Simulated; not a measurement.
# Ti2Mn2O6, RPBE +U: a self-consistent calculation at fixed positions

Program: an electronic-structure code (development build), plane waves with its own PAW datasets. The cell is a known structure type with other elements put in, at an estimated volume. It was generated, and needn't be a real material.

## Input

Lengths are in Å, energies in eV and positions fractional. Keys for the starting density, mixing and convergence are left out.

```yaml
crystal:
  lattice:
    - [2.315523, -4.481457, 0.0]
    - [2.315523, -1.642523, -4.169602]
    - [5.494448, 0.0, 0.0]
  atoms:
    - { symbol: Ti, position: [0.642, 0.642, 0.074], spin: 1.0 }
    - { symbol: Ti, position: [0.358, 0.358, 0.926], spin: -1.0 }
    - { symbol: Mn, position: [0.858, 0.858, 0.426], spin: 4.5 }
    - { symbol: Mn, position: [0.142, 0.142, 0.574], spin: -4.5 }
    - { symbol: O, position: [0.055, 0.75, 0.75] }
    - { symbol: O, position: [0.445, 0.055, 0.75] }
    - { symbol: O, position: [0.75, 0.445, 0.75] }
    - { symbol: O, position: [0.945, 0.25, 0.25] }
    - { symbol: O, position: [0.555, 0.945, 0.25] }
    - { symbol: O, position: [0.25, 0.555, 0.25] }
kpoints:
  mp_grid: { grid: [4, 4, 4], shift: [0.0, 0.0, 0.5] }
magnetization:
  spin_polarized: true
  magnetic_field: 4.88
scf:
  occupations: { method: fermi_dirac }
hamiltonian:
  pseudopotentials: { kind: paw }
  xc: rpbe
  hubbard:
    projectors: all-electron-ortho-atomic
    sites:
      - { species: Mn, l: d, u_eff: 6.6 }
      - { species: Ti, l: d, u_eff: 3.84 }
basis:
  ecutwfc: 420
```

## Result

- Free energy: -16228.3574 eV per cell, -1622.8357 eV per atom (its zero depends on the PAW datasets)
- Energy extrapolated to zero smearing: -16228.3574 eV per cell
- Valence electrons: 90
- k-points at the start of the run: 32 (the crystal's symmetry wasn't imposed)
- Spin: collinear
- Total spin moment of the cell: about 0.0 μB

Electrons near each atom are the smooth valence density's integral over a sphere (radii in Å: Ti 1.40, Mn 1.40, O 0.95). The spheres may overlap, only waves up to 11 Å⁻¹ are summed, and the values aren't ionic charges. The spin moments are the program's own, from other spheres that don't overlap.

| Atom | Electrons | Spin moment, μB |
|---|---|---|
| Ti 1 | 11.51 | -0.01 |
| Ti 2 | 11.51 | 0.01 |
| Mn 3 | 14.90 | 3.93 |
| Mn 4 | 14.90 | -3.93 |
| O 5 | 5.81 | 0.01 |
| O 6 | 5.81 | 0.01 |
| O 7 | 5.81 | 0.01 |
| O 8 | 5.81 | -0.01 |
| O 9 | 5.81 | -0.01 |
| O 10 | 5.81 | -0.01 |

Long-wave Fourier components of the smooth valence density, as its integral over the cell times exp(-iG·r), in electrons:

| h k l | d, Å | Re | Im |
|---|---|---|---|
| 0 0 1 | 4.659 | -5.79 | 0.00 |
| 0 1 0 | 4.170 | 4.13 | 0.00 |
| 1 0 0 | 4.170 | 4.13 | 0.00 |
| 1 1 1 | 4.170 | 4.13 | 0.00 |
| 1 1 0 | 3.704 | -11.6 | 0.00 |
| 0 1 1 | 3.704 | -11.6 | 0.00 |
| 1 0 1 | 3.704 | -11.6 | 0.00 |
| 0 1 -1 | 2.729 | -27.0 | 0.00 |
| 1 0 -1 | 2.729 | -27.0 | 0.00 |
| 1 1 2 | 2.729 | -27.0 | 0.00 |
| 1 -1 0 | 2.522 | 19.2 | 0.00 |
| 1 2 1 | 2.522 | 19.2 | 0.00 |
| 2 1 1 | 2.522 | 19.2 | 0.00 |
| 1 1 -1 | 2.355 | -1.47 | 0.00 |

This state isn't known to be the ground state.
